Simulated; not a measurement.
# Cr2Te2, r2SCAN +U: a self-consistent calculation at fixed positions

Program: an electronic-structure code (development build), plane waves with its own PAW datasets. The cell is a known structure type with other elements put in, at an estimated volume. It was generated, and needn't be a real material.

## Input

Lengths are in Å, energies in eV and positions fractional. Keys for the starting density, mixing and convergence are left out.

```yaml
crystal:
  lattice:
    - [2.94754443, 2.94754443, 0.0]
    - [-2.94754443, 2.94754443, 0.0]
    - [0.0, 0.0, 5.89508886]
  atoms:
    - { symbol: Cr, position: [0.0, 0.0, 0.0], spin: 3.0 }
    - { symbol: Cr, position: [0.5, 0.5, 0.5], spin: 3.0 }
    - { symbol: Te, position: [0.0, 0.0, 0.5] }
    - { symbol: Te, position: [0.5, 0.5, 0.0] }
kpoints:
  mp_grid: { grid: [4, 4, 3], shift: [0.0, 0.0, 0.0] }
magnetization:
  spin_polarized: true
scf:
  occupations: { method: fermi_dirac }
hamiltonian:
  pseudopotentials: { kind: paw }
  xc: r2scan
  hubbard:
    sites: [{ species: Cr, l: d, u_eff: 2.18 }]
    projectors: all-electron-ortho-atomic
basis:
  ecutwfc: 500
```

## Result

- Free energy: -20754.9900 eV per cell, -5188.7475 eV per atom (its zero depends on the PAW datasets)
- Energy extrapolated to zero smearing: -20754.9622 eV per cell
- Valence electrons: 60
- k-points at the start of the run: 12
- Spin: collinear
- Total spin moment of the cell: about 8.0 μB

Electrons near each atom are the smooth valence density's integral over a sphere (radii in Å: Cr 1.40, Te 1.40). The spheres may overlap, only waves up to 11 Å⁻¹ are summed, and the values aren't ionic charges. The spin moments are the program's own, from other spheres that don't overlap.

| Atom | Electrons | Spin moment, μB |
|---|---|---|
| Cr 1 | 12.84 | 4.07 |
| Cr 2 | 12.84 | 4.07 |
| Te 3 | 14.18 | -0.30 |
| Te 4 | 14.18 | -0.30 |

Long-wave Fourier components of the smooth valence density, as the integral over the cell of the density times exp(-iG·r), in electrons:

| h k l | d, Å | Re | Im |
|---|---|---|---|
| 1 0 1 | 3.404 | -0.64 | 0.00 |
| 1 0 -1 | 3.404 | -0.64 | 0.00 |
| 0 1 1 | 3.404 | -0.64 | 0.00 |
| 0 1 -1 | 3.404 | -0.64 | 0.00 |
| 1 -1 0 | 2.947 | 37.0 | 0.00 |
| 0 0 2 | 2.947 | 37.0 | 0.00 |
| 1 1 0 | 2.947 | 37.0 | 0.00 |
| 1 -1 2 | 2.084 | 26.7 | 0.00 |
| 1 -1 -2 | 2.084 | 26.7 | 0.00 |
| 2 0 0 | 2.084 | 26.7 | 0.00 |
| 0 2 0 | 2.084 | 26.7 | 0.00 |
| 1 1 2 | 2.084 | 26.7 | 0.00 |
| 1 1 -2 | 2.084 | 26.7 | 0.00 |
| 0 1 3 | 1.777 | 1.77 | 0.00 |

This state isn't known to be the ground state.
